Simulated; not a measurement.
# O6W2, r2SCAN: a self-consistent calculation at fixed positions

Program: an electronic-structure code (development build), plane waves with its own PAW datasets. The cell is strained, with displaced atoms. It was generated, and needn't be a real material.

## Input

Lengths are in Å, energies in eV and positions fractional. Keys for the starting density, mixing and convergence are left out.

```yaml
crystal:
  lattice:
    - [5.45986994, -0.03917253, 0.00553743]
    - [-0.03917253, 5.54672823, -0.00930891]
    - [0.00373114, -0.00627238, 3.71271508]
  atoms:
    - { symbol: O, position: [0.2427318, 0.2512131, 0.47441175] }
    - { symbol: O, position: [0.74699738, 0.74467721, 0.536847] }
    - { symbol: W, position: [0.24241473, 0.25509731, 0.93651763], spin: 1.0 }
    - { symbol: W, position: [0.75091849, 0.75046705, 0.07723197], spin: 1.0 }
    - { symbol: O, position: [0.99127255, 0.00555946, 0.01091676] }
    - { symbol: O, position: [0.50026477, 0.9984183, 0.007876] }
    - { symbol: O, position: [0.49312679, 0.49667897, 0.01073062] }
    - { symbol: O, position: [0.01151574, 0.50320006, 0.00628987] }
kpoints:
  mp_grid: { grid: [4, 3, 5], shift: [0.5, 0.0, 0.5] }
magnetization:
  spin_polarized: true
scf:
  occupations: { method: fermi_dirac, width: 0.1307 }
hamiltonian:
  pseudopotentials: { kind: paw }
  xc: r2scan
basis:
  ecutwfc: 500
```

## Result

- Free energy: -24207.8596 eV per cell, -3025.9824 eV per atom (its zero depends on the PAW datasets)
- Energy extrapolated to zero smearing: -24207.8563 eV per cell
- Valence electrons: 64
- k-points at the start of the run: 30
- Spin: collinear, with every site's spin moment under 0.01 μB

Electrons near each atom are the smooth valence density's integral over a sphere (radii in Å: O 0.95, W 1.40). The spheres may overlap, only waves up to 11 Å⁻¹ are summed, and the values aren't ionic charges.

| Atom | Electrons |
|---|---|
| O 1 | 5.94 |
| O 2 | 5.95 |
| W 3 | 13.53 |
| W 4 | 13.40 |
| O 5 | 5.78 |
| O 6 | 5.72 |
| O 7 | 5.77 |
| O 8 | 5.78 |

Long-wave Fourier components of the smooth valence density, as the integral over the cell of the density times exp(-iG·r), in electrons:

| h k l | d, Å | Re | Im |
|---|---|---|---|
| 0 1 0 | 5.546 | -0.53 | -0.15 |
| 1 0 0 | 5.459 | 0.67 | -0.33 |
| 1 -1 0 | 3.919 | 27.9 | 1.82 |
| 1 1 0 | 3.863 | -27.7 | 0.35 |
| 0 0 1 | 3.713 | 25.6 | -1.45 |
| 0 1 -1 | 3.090 | -4.51 | -0.12 |
| 0 1 1 | 3.080 | 4.46 | -0.51 |
| 1 0 1 | 3.073 | 4.69 | -0.36 |
| 1 0 -1 | 3.067 | -4.24 | -0.57 |
| 0 2 0 | 2.773 | -4.36 | 0.08 |
| 2 0 0 | 2.730 | -4.29 | -0.89 |
| 1 -1 1 | 2.700 | 2.91 | 0.64 |
| 1 -1 -1 | 2.690 | 3.11 | 1.44 |
| 1 1 -1 | 2.678 | -3.11 | 1.03 |

This state isn't known to be the ground state.
